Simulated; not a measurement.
# PbAgCs2Y6, a composed functional: a self-consistent calculation at fixed positions

Program: an electronic-structure code (development build), plane waves with its own PAW datasets. The cell is a known structure type with other elements put in, at an estimated volume. It was generated, and needn't be a real material.

## Input

Lengths are in Å, energies in eV and positions fractional. Keys for the starting density, mixing and convergence are left out.

```yaml
crystal:
  lattice:
    - [0.0, 5.458271, 5.458271]
    - [5.458271, 0.0, 5.458271]
    - [5.458271, 5.458271, 0.0]
  atoms:
    - { symbol: Pb, position: [0.0, 0.0, 0.0] }
    - { symbol: Ag, position: [0.5, 0.5, 0.5] }
    - { symbol: Cs, position: [0.75, 0.75, 0.75] }
    - { symbol: Cs, position: [0.25, 0.25, 0.25] }
    - { symbol: "Y", position: [0.7522, 0.7522, 0.2478] }
    - { symbol: "Y", position: [0.2478, 0.2478, 0.7522] }
    - { symbol: "Y", position: [0.2478, 0.7522, 0.7522] }
    - { symbol: "Y", position: [0.7522, 0.2478, 0.2478] }
    - { symbol: "Y", position: [0.7522, 0.2478, 0.7522] }
    - { symbol: "Y", position: [0.2478, 0.7522, 0.2478] }
kpoints:
  mp_grid: { grid: [3, 3, 3], shift: [0.0, 0.0, 0.0] }
magnetization:
  spin_polarized: false
scf:
  occupations: { method: fermi_dirac, width: 0.0579 }
  lower_state_search: "off"
hamiltonian:
  pseudopotentials: { kind: paw }
  xc: { exchange: r2scan, correlation: pbe }
basis:
  ecutwfc: 500
```

## Result

- Free energy: -54041.7462 eV per cell, -5404.1746 eV per atom (its zero depends on the PAW datasets)
- Energy extrapolated to zero smearing: -54041.6961 eV per cell
- Valence electrons: 117
- k-points at the start of the run: 4
- Spin: not polarised

Electrons near each atom are the smooth valence density's integral over a sphere (radii in Å: Pb 1.40, Ag 1.40, Cs 1.40, Y 1.40). The spheres may overlap, only waves up to 11 Å⁻¹ are summed, and the values aren't ionic charges.

| Atom | Electrons |
|---|---|
| Pb 1 | 12.82 |
| Ag 2 | 18.47 |
| Cs 3 | 6.72 |
| Cs 4 | 6.72 |
| Y 5 | 8.89 |
| Y 6 | 8.89 |
| Y 7 | 8.89 |
| Y 8 | 8.89 |
| Y 9 | 8.89 |
| Y 10 | 8.89 |

Long-wave Fourier components of the smooth valence density, as its integral over the cell times exp(-iG·r), in electrons:

| h k l | d, Å | Re | Im |
|---|---|---|---|
| 0 1 0 | 6.303 | -4.53 | 0.00 |
| 1 0 0 | 6.303 | -4.53 | 0.00 |
| 0 0 1 | 6.303 | -4.53 | 0.00 |
| 1 1 1 | 6.303 | -4.53 | 0.00 |
| 0 1 1 | 5.458 | 32.5 | 0.00 |
| 1 0 1 | 5.458 | 32.5 | 0.00 |
| 1 1 0 | 5.458 | 32.5 | 0.00 |
| 0 1 -1 | 3.860 | 19.8 | 0.00 |
| 1 0 -1 | 3.860 | 19.8 | 0.00 |
| 1 1 2 | 3.860 | 19.8 | 0.00 |
| 1 2 1 | 3.860 | 19.8 | 0.00 |
| 1 -1 0 | 3.860 | 19.8 | 0.00 |
| 2 1 1 | 3.860 | 19.8 | 0.00 |
| 0 2 1 | 3.292 | -5.28 | 0.00 |

This state isn't known to be the ground state.
